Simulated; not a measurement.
# Ge2Au2La2, r2SCAN: a self-consistent calculation at fixed positions

Program: an electronic-structure code (development build), plane waves with its own PAW datasets. The cell is a known structure type with other elements put in, at an estimated volume. It was generated, and needn't be a real material.

## Input

Lengths are in Å, energies in eV and positions fractional. Keys for the starting density, mixing and convergence are left out.

```yaml
crystal:
  lattice:
    - [2.277494, 3.944732, 0.0]
    - [-2.277494, 3.944732, 0.0]
    - [0.0, 0.0, 8.104473]
  atoms:
    - { symbol: Ge, position: [0.3333, 0.3334, 0.2289] }
    - { symbol: Ge, position: [0.6666, 0.6667, 0.7289] }
    - { symbol: Au, position: [0.3333, 0.3334, 0.77] }
    - { symbol: Au, position: [0.6666, 0.6667, 0.27] }
    - { symbol: La, position: [0.0, 0.0, 0.0042] }
    - { symbol: La, position: [0.0, 0.0, 0.5042] }
kpoints:
  mp_grid: { grid: [5, 5, 3], shift: [0.0, 0.0, 0.0] }
magnetization:
  spin_polarized: false
scf:
  occupations: { method: fermi_dirac }
  lower_state_search: "off"
hamiltonian:
  pseudopotentials: { kind: paw }
  xc: r2scan
basis:
  ecutwfc: 500
```

## Result

- Free energy: -47468.0084 eV per cell, -7911.3347 eV per atom (its zero depends on the PAW datasets)
- Energy extrapolated to zero smearing: -47467.9848 eV per cell
- Valence electrons: 88
- k-points at the start of the run: 24
- Spin: not polarised

Electrons near each atom are the smooth valence density's integral over a sphere (radii in Å: Ge 1.40, Au 1.40, La 1.40). The spheres may overlap, only waves up to 11 Å⁻¹ are summed, and the values aren't ionic charges.

| Atom | Electrons |
|---|---|
| Ge 1 | 13.06 |
| Ge 2 | 13.06 |
| Au 3 | 17.99 |
| Au 4 | 17.99 |
| La 5 | 8.12 |
| La 6 | 8.12 |

Long-wave Fourier components of the smooth valence density, as its integral over the cell times exp(-iG·r), in electrons:

| h k l | d, Å | Re | Im |
|---|---|---|---|
| 0 0 2 | 4.052 | -37.7 | 0.63 |
| 0 1 0 | 3.945 | -13.8 | 0.01 |
| 1 0 0 | 3.945 | -13.8 | -0.01 |
| 1 1 0 | 3.945 | -13.8 | 0.00 |
| 0 1 1 | 3.547 | 4.71 | -5.41 |
| 0 1 -1 | 3.547 | -4.71 | -5.41 |
| 1 0 1 | 3.547 | 4.71 | -5.41 |
| 1 0 -1 | 3.547 | -4.71 | -5.41 |
| 1 1 1 | 3.547 | -4.71 | 5.41 |
| 1 1 -1 | 3.547 | 4.71 | 5.41 |
| 0 1 2 | 2.827 | 26.8 | -0.65 |
| 0 1 -2 | 2.827 | 26.8 | 0.64 |
| 1 0 2 | 2.827 | 26.8 | -0.64 |
| 1 0 -2 | 2.827 | 26.8 | 0.65 |

This state isn't known to be the ground state.
